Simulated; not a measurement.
# O3CoY, a composed functional: a self-consistent calculation at fixed positions

Program: an electronic-structure code (development build), plane waves with its own PAW datasets. The cell is a known structure type with other elements put in, then strained and with its atoms displaced. It was generated, and needn't be a real material.

## Input

Lengths are in Å, energies in eV and positions fractional. Keys for the starting density, mixing and convergence are left out.

```yaml
crystal:
  lattice:
    - [3.753, -0.006784, -0.015631]
    - [-0.006784, 3.765681, 0.003917]
    - [-0.015631, 0.003917, 3.758932]
  atoms:
    - { symbol: O, position: [0.458122, 0.509769, 0.051885] }
    - { symbol: O, position: [0.010405, 0.49626, 0.444667] }
    - { symbol: O, position: [0.505299, 0.985861, 0.506778] }
    - { symbol: Co, position: [0.522266, 0.512475, 0.498287] }
    - { symbol: "Y", position: [0.974683, 0.992138, 0.951923] }
kpoints:
  mp_grid: { grid: [5, 5, 5], shift: [0.5, 0.5, 0.0] }
magnetization:
  spin_polarized: false
scf:
  occupations: { method: fermi_dirac }
  lower_state_search: "off"
hamiltonian:
  pseudopotentials: { kind: paw }
  xc: { exchange: b88, correlation: vwn5 }
basis:
  ecutwfc: 420
```

## Result

- Free energy: -10801.6903 eV per cell, -2160.3381 eV per atom (its zero depends on the PAW datasets)
- Energy extrapolated to zero smearing: -10801.6734 eV per cell
- Valence electrons: 46
- k-points at the start of the run: 63
- Spin: not polarised

Electrons near each atom are the smooth valence density's integral over a sphere (radii in Å: O 0.95, Co 1.39, Y 1.40). The spheres may overlap, only waves up to 11 Å⁻¹ are summed, and the values aren't ionic charges.

| Atom | Electrons |
|---|---|
| O 1 | 5.81 |
| O 2 | 5.75 |
| O 3 | 5.78 |
| Co 4 | 18.49 |
| Y 5 | 8.66 |

Long-wave Fourier components of the smooth valence density, as the integral over the cell of the density times exp(-iG·r), in electrons:

| h k l | d, Å | Re | Im |
|---|---|---|---|
| 0 1 0 | 3.766 | -12.3 | 2.04 |
| 0 0 1 | 3.759 | -12.6 | -1.32 |
| 1 0 0 | 3.753 | -12.1 | 1.47 |
| 1 0 -1 | 2.667 | 12.9 | -3.01 |
| 0 1 1 | 2.663 | 11.8 | 3.68 |
| 1 -1 0 | 2.663 | 11.8 | 1.98 |
| 0 1 -1 | 2.658 | 11.8 | -5.14 |
| 1 1 0 | 2.653 | 11.6 | -0.84 |
| 1 0 1 | 2.645 | 11.6 | -0.79 |
| 1 -1 -1 | 2.180 | 2.30 | 0.46 |
| 1 1 -1 | 2.172 | 2.85 | 2.81 |
| 1 -1 1 | 2.165 | 2.82 | 2.16 |
| 1 1 1 | 2.163 | 2.86 | 4.41 |
| 0 2 0 | 1.883 | 19.7 | -0.88 |

This state isn't known to be the ground state. Spin polarisation was switched off, and a magnetic state may lie much lower.
